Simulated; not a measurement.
# Cd2NiCuF8, r2SCAN: a self-consistent calculation at fixed positions

Program: an electronic-structure code (development build), plane waves with its own PAW datasets. The cell is a crystal's, with a point defect. It was generated, and needn't be a real material.

## Input

Lengths are in Å, energies in eV and positions fractional. Keys for the starting density, mixing and convergence are left out.

```yaml
crystal:
  lattice:
    - [-0.053053, 5.201211, -0.042785]
    - [5.035364, -0.053053, -0.150395]
    - [2.636808, 2.615515, -5.179572]
  atoms:
    - { symbol: Cd, position: [0.248762, 0.243796, 0.494484] }
    - { symbol: Cd, position: [0.753443, 0.755038, 0.494914] }
    - { symbol: Ni, position: [0.499384, 0.992106, 0.994265], spin: 2.0 }
    - { symbol: Cu, position: [0.014964, 0.508458, 0.99419], spin: 1.0 }
    - { symbol: F, position: [0.799868, 0.30566, 0.750865] }
    - { symbol: F, position: [0.291761, 0.424903, 0.756933] }
    - { symbol: F, position: [0.415639, 0.932071, 0.776475] }
    - { symbol: F, position: [0.919693, 0.81419, 0.756218] }
    - { symbol: F, position: [0.689279, 0.568115, 0.262667] }
    - { symbol: F, position: [0.184138, 0.686531, 0.253505] }
    - { symbol: F, position: [0.064125, 0.188921, 0.254826] }
    - { symbol: F, position: [0.555422, 0.071121, 0.244997] }
kpoints:
  mp_grid: { grid: [4, 4, 4], shift: [0.0, 0.5, 0.0] }
magnetization:
  spin_polarized: true
scf:
  occupations: { method: fermi_dirac }
hamiltonian:
  pseudopotentials: { kind: paw }
  xc: r2scan
total_charge: 2
basis:
  ecutwfc: 500
```

## Result

- Free energy: -35509.0355 eV per cell, -2959.0863 eV per atom (its zero depends on the PAW datasets)
- Energy extrapolated to zero smearing: -35509.0203 eV per cell
- Valence electrons: 131
- k-points at the start of the run: 32
- Spin: collinear
- Total spin moment of the cell: about 1.0 μB

Electrons near each atom are the smooth valence density's integral over a sphere (radii in Å: Cd 1.40, Ni 1.38, Cu 1.40, F 0.96). The spheres may overlap, only waves up to 11 Å⁻¹ are summed, and the values aren't ionic charges. The spin moments are the program's own, from other spheres that don't overlap.

| Atom | Electrons | Spin moment, μB |
|---|---|---|
| Cd 1 | 18.56 | 0.00 |
| Cd 2 | 18.53 | 0.00 |
| Ni 3 | 18.29 | 0.94 |
| Cu 4 | 18.82 | -0.03 |
| F 5 | 6.73 | -0.02 |
| F 6 | 6.68 | 0.09 |
| F 7 | 6.73 | -0.01 |
| F 8 | 6.69 | -0.04 |
| F 9 | 6.67 | 0.07 |
| F 10 | 6.73 | -0.03 |
| F 11 | 6.71 | -0.05 |
| F 12 | 6.68 | -0.03 |

Long-wave Fourier components of the smooth valence density, as its integral over the cell times exp(-iG·r), in electrons:

| h k l | d, Å | Re | Im |
|---|---|---|---|
| 0 0 1 | 5.076 | -0.43 | -0.06 |
| 1 0 1 | 4.661 | -0.58 | -1.99 |
| 0 1 1 | 4.615 | -0.57 | 2.27 |
| 1 0 0 | 4.596 | 1.87 | -2.05 |
| 0 1 0 | 4.404 | 0.42 | 1.08 |
| 1 -1 0 | 3.654 | -6.27 | 0.31 |
| 1 1 1 | 3.576 | -6.96 | 1.60 |
| 1 -1 -1 | 3.009 | -55.0 | 3.25 |
| 1 1 2 | 3.000 | -51.4 | -3.25 |
| 1 -1 1 | 2.924 | -55.1 | -0.07 |
| 0 1 2 | 2.887 | -1.41 | 2.23 |
| 1 0 2 | 2.859 | 1.60 | -1.81 |
| 1 1 0 | 2.852 | -53.5 | 1.32 |
| 1 0 -1 | 2.814 | -0.17 | -2.42 |

This state isn't known to be the ground state.
